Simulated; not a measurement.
# O7Mg2P2, RPBE: a self-consistent calculation at fixed positions

Program: an electronic-structure code (development build), plane waves with its own PAW datasets. The cell is strained, with displaced atoms. It was generated, and needn't be a real material.

## Input

Lengths are in Å, energies in eV and positions fractional. Keys for the starting density, mixing and convergence are left out.

```yaml
crystal:
  lattice:
    - [3.221616, 4.160951, 0.155708]
    - [3.191363, -4.137238, 0.013183]
    - [0.97032, -0.07129, -4.338018]
  atoms:
    - { symbol: O, position: [0.006008, 0.003617, 0.974281] }
    - { symbol: O, position: [0.404651, 0.11297, 0.27649] }
    - { symbol: O, position: [0.921822, 0.620823, 0.698123] }
    - { symbol: O, position: [0.597508, 0.894463, 0.727511] }
    - { symbol: O, position: [0.077069, 0.400222, 0.309764] }
    - { symbol: Mg, position: [0.313659, 0.707036, 0.499489] }
    - { symbol: Mg, position: [0.690147, 0.291683, 0.490952] }
    - { symbol: P, position: [0.208387, 0.208111, 0.094506] }
    - { symbol: P, position: [0.78834, 0.796954, 0.864857] }
    - { symbol: O, position: [0.389787, 0.403536, 0.777938] }
    - { symbol: O, position: [0.617502, 0.600515, 0.194386] }
kpoints:
  mp_grid: { grid: [4, 4, 4], shift: [0.5, 0.0, 0.5] }
magnetization:
  spin_polarized: false
scf:
  occupations: { method: gaussian, width: 0.0655 }
  lower_state_search: "off"
hamiltonian:
  pseudopotentials: { kind: paw }
  xc: rpbe
basis:
  ecutwfc: 420
```

## Result

- Free energy: -9361.7121 eV per cell, -851.0647 eV per atom (its zero depends on the PAW datasets)
- Energy extrapolated to zero smearing: -9361.7121 eV per cell
- Valence electrons: 72
- k-points at the start of the run: 32
- Spin: not polarised

Electrons near each atom are the smooth valence density's integral over a sphere (radii in Å: O 0.95, Mg 1.40, P 1.39). The spheres may overlap, only waves up to 11 Å⁻¹ are summed, and the values aren't ionic charges.

| Atom | Electrons |
|---|---|
| O 1 | 6.19 |
| O 2 | 6.00 |
| O 3 | 5.96 |
| O 4 | 6.14 |
| O 5 | 5.79 |
| Mg 6 | 9.56 |
| Mg 7 | 9.58 |
| P 8 | 8.81 |
| P 9 | 10.12 |
| O 10 | 5.85 |
| O 11 | 5.83 |

Long-wave Fourier components of the smooth valence density, as its integral over the cell times exp(-iG·r), in electrons:

| h k l | d, Å | Re | Im |
|---|---|---|---|
| 1 0 0 | 5.049 | -7.17 | 0.19 |
| 0 1 0 | 4.980 | -6.51 | 0.34 |
| 0 0 1 | 4.360 | -9.52 | 1.17 |
| 1 -1 0 | 4.147 | 1.35 | -0.19 |
| 0 1 1 | 3.604 | -0.64 | 1.50 |
| 1 0 1 | 3.543 | 1.77 | 1.03 |
| 1 1 0 | 3.147 | -0.46 | 0.39 |
| 1 0 -1 | 3.101 | 12.0 | -0.50 |
| 1 -1 -1 | 3.058 | 24.0 | -2.29 |
| 0 1 -1 | 3.031 | 16.5 | -0.97 |
| 1 -1 1 | 2.955 | 19.6 | 1.63 |
| 1 1 1 | 2.823 | -16.4 | -0.81 |
| 2 -1 0 | 2.545 | 8.47 | -0.35 |
| 2 0 0 | 2.525 | 1.25 | -0.17 |

This state isn't known to be the ground state.
